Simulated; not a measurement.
# K2Br2O4, r2SCAN: a self-consistent calculation at fixed positions

Program: an electronic-structure code (development build), plane waves with its own PAW datasets. The cell is a known structure type with other elements put in, then strained and with its atoms displaced. It was generated, and needn't be a real material.

## Input

Lengths are in Å, energies in eV and positions fractional. Keys for the starting density, mixing and convergence are left out.

```yaml
crystal:
  lattice:
    - [3.087243, 3.208677, -0.004206]
    - [3.074548, -3.196449, 0.020298]
    - [-0.019315, 0.028329, -7.522146]
  atoms:
    - { symbol: K, position: [0.999351, 0.966953, 0.004133] }
    - { symbol: K, position: [0.993116, 0.013315, 0.485285] }
    - { symbol: Br, position: [0.464665, 0.48179, 0.73438] }
    - { symbol: Br, position: [0.52003, 0.49766, 0.233786] }
    - { symbol: O, position: [0.098211, 0.477211, 0.742496] }
    - { symbol: O, position: [0.872919, 0.520261, 0.269729] }
    - { symbol: O, position: [0.445723, 0.143738, 0.245746] }
    - { symbol: O, position: [0.51779, 0.899042, 0.740329] }
kpoints:
  mp_grid: { grid: [4, 4, 3], shift: [0.5, 0.0, 0.5] }
magnetization:
  spin_polarized: false
scf:
  occupations: { method: fermi_dirac, width: 0.111 }
  lower_state_search: "off"
hamiltonian:
  pseudopotentials: { kind: paw }
  xc: r2scan
basis:
  ecutwfc: 500
```

## Result

- Free energy: -10938.9946 eV per cell, -1367.3743 eV per atom (its zero depends on the PAW datasets)
- Energy extrapolated to zero smearing: -10938.9910 eV per cell
- Valence electrons: 56
- k-points at the start of the run: 24
- Spin: not polarised

Electrons near each atom are the smooth valence density's integral over a sphere (radii in Å: K 1.40, Br 1.40, O 0.95). The spheres may overlap, only waves up to 11 Å⁻¹ are summed, and the values aren't ionic charges.

| Atom | Electrons |
|---|---|
| K 1 | 7.82 |
| K 2 | 7.84 |
| Br 3 | 7.05 |
| Br 4 | 8.06 |
| O 5 | 5.79 |
| O 6 | 5.87 |
| O 7 | 5.87 |
| O 8 | 5.58 |

Long-wave Fourier components of the smooth valence density, as its integral over the cell times exp(-iG·r), in electrons:

| h k l | d, Å | Re | Im |
|---|---|---|---|
| 0 0 1 | 7.522 | -1.17 | -0.88 |
| 1 0 0 | 4.449 | 2.26 | -0.56 |
| 0 1 0 | 4.432 | 1.40 | -0.80 |
| 0 1 -1 | 3.833 | 5.78 | 1.19 |
| 1 0 1 | 3.832 | 4.96 | -0.79 |
| 1 0 -1 | 3.827 | -5.95 | -0.19 |
| 0 1 1 | 3.803 | -4.62 | 1.73 |
| 0 0 2 | 3.761 | -15.1 | -0.73 |
| 1 -1 0 | 3.203 | 5.29 | -2.24 |
| 1 1 0 | 3.081 | 0.16 | 0.83 |
| 1 -1 1 | 2.955 | -13.6 | -4.64 |
| 1 -1 -1 | 2.938 | 14.8 | 1.23 |
| 0 1 -2 | 2.880 | 16.4 | 1.48 |
| 1 0 2 | 2.874 | 14.8 | 3.66 |

This state isn't known to be the ground state.
